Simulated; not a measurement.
# Ni4Th2, a composed functional: a self-consistent calculation at fixed positions

Program: an electronic-structure code (development build), plane waves with its own PAW datasets. The cell is a known structure type with other elements put in, then strained and with its atoms displaced. It was generated, and needn't be a real material.

## Input

Lengths are in Å, energies in eV and positions fractional. Keys for the starting density, mixing and convergence are left out.

```yaml
crystal:
  lattice:
    - [-0.050069, 3.781835, 3.790928]
    - [3.709689, 0.045794, 3.695065]
    - [3.774408, 3.750692, -0.018925]
  atoms:
    - { symbol: Ni, position: [0.637197, 0.609778, 0.635915], spin: 2.0 }
    - { symbol: Ni, position: [0.103836, 0.62371, 0.641859], spin: -2.0 }
    - { symbol: Ni, position: [0.612405, 0.624782, 0.13223], spin: 2.0 }
    - { symbol: Ni, position: [0.62385, 0.1251, 0.621409], spin: -2.0 }
    - { symbol: Th, position: [0.004291, 0.012802, 0.984916] }
    - { symbol: Th, position: [0.260123, 0.252963, 0.254901] }
kpoints:
  mp_grid: { grid: [4, 4, 4], shift: [0, 0, 0] }
magnetization:
  spin_polarized: true
scf:
  occupations: { method: fermi_dirac }
hamiltonian:
  pseudopotentials: { kind: paw }
  xc:
    exchange: pbe
    correlation: pbe
    exx: { coeff: 0.155, omega: 0.279 }
basis:
  ecutwfc: 420
```

## Result

- Free energy: -49825.2850 eV per cell, -8304.2142 eV per atom (its zero depends on the PAW datasets)
- Energy extrapolated to zero smearing: -49825.1960 eV per cell
- Valence electrons: 96
- k-points at the start of the run: 36
- Spin: collinear, with every site's spin moment under 0.01 μB

Electrons near each atom are the smooth valence density's integral over a sphere (radii in Å: Ni 1.38, Th 1.40). The spheres may overlap, only waves up to 11 Å⁻¹ are summed, and the values aren't ionic charges.

| Atom | Electrons |
|---|---|
| Ni 1 | 17.66 |
| Ni 2 | 17.64 |
| Ni 3 | 17.64 |
| Ni 4 | 17.66 |
| Th 5 | 8.72 |
| Th 6 | 8.70 |

Long-wave Fourier components of the smooth valence density, as the integral over the cell of the density times exp(-iG·r), in electrons:

| h k l | d, Å | Re | Im |
|---|---|---|---|
| 1 0 0 | 4.403 | -14.5 | 16.6 |
| 0 0 1 | 4.354 | -14.4 | 17.2 |
| 1 1 1 | 4.326 | -13.0 | -17.2 |
| 0 1 0 | 4.255 | -16.8 | 13.7 |
| 0 1 1 | 3.766 | -0.71 | 0.44 |
| 1 1 0 | 3.751 | -0.72 | -0.24 |
| 1 0 1 | 3.743 | -2.62 | 1.06 |
| 1 0 -1 | 2.699 | 6.27 | -5.43 |
| 2 1 1 | 2.677 | 5.88 | 0.80 |
| 1 1 2 | 2.660 | 5.62 | 1.23 |
| 1 -1 0 | 2.649 | 5.43 | -2.86 |
| 0 1 -1 | 2.622 | 5.12 | 2.79 |
| 1 2 1 | 2.618 | 5.37 | -0.56 |
| 2 1 0 | 2.293 | 15.2 | 20.5 |

This state isn't known to be the ground state.
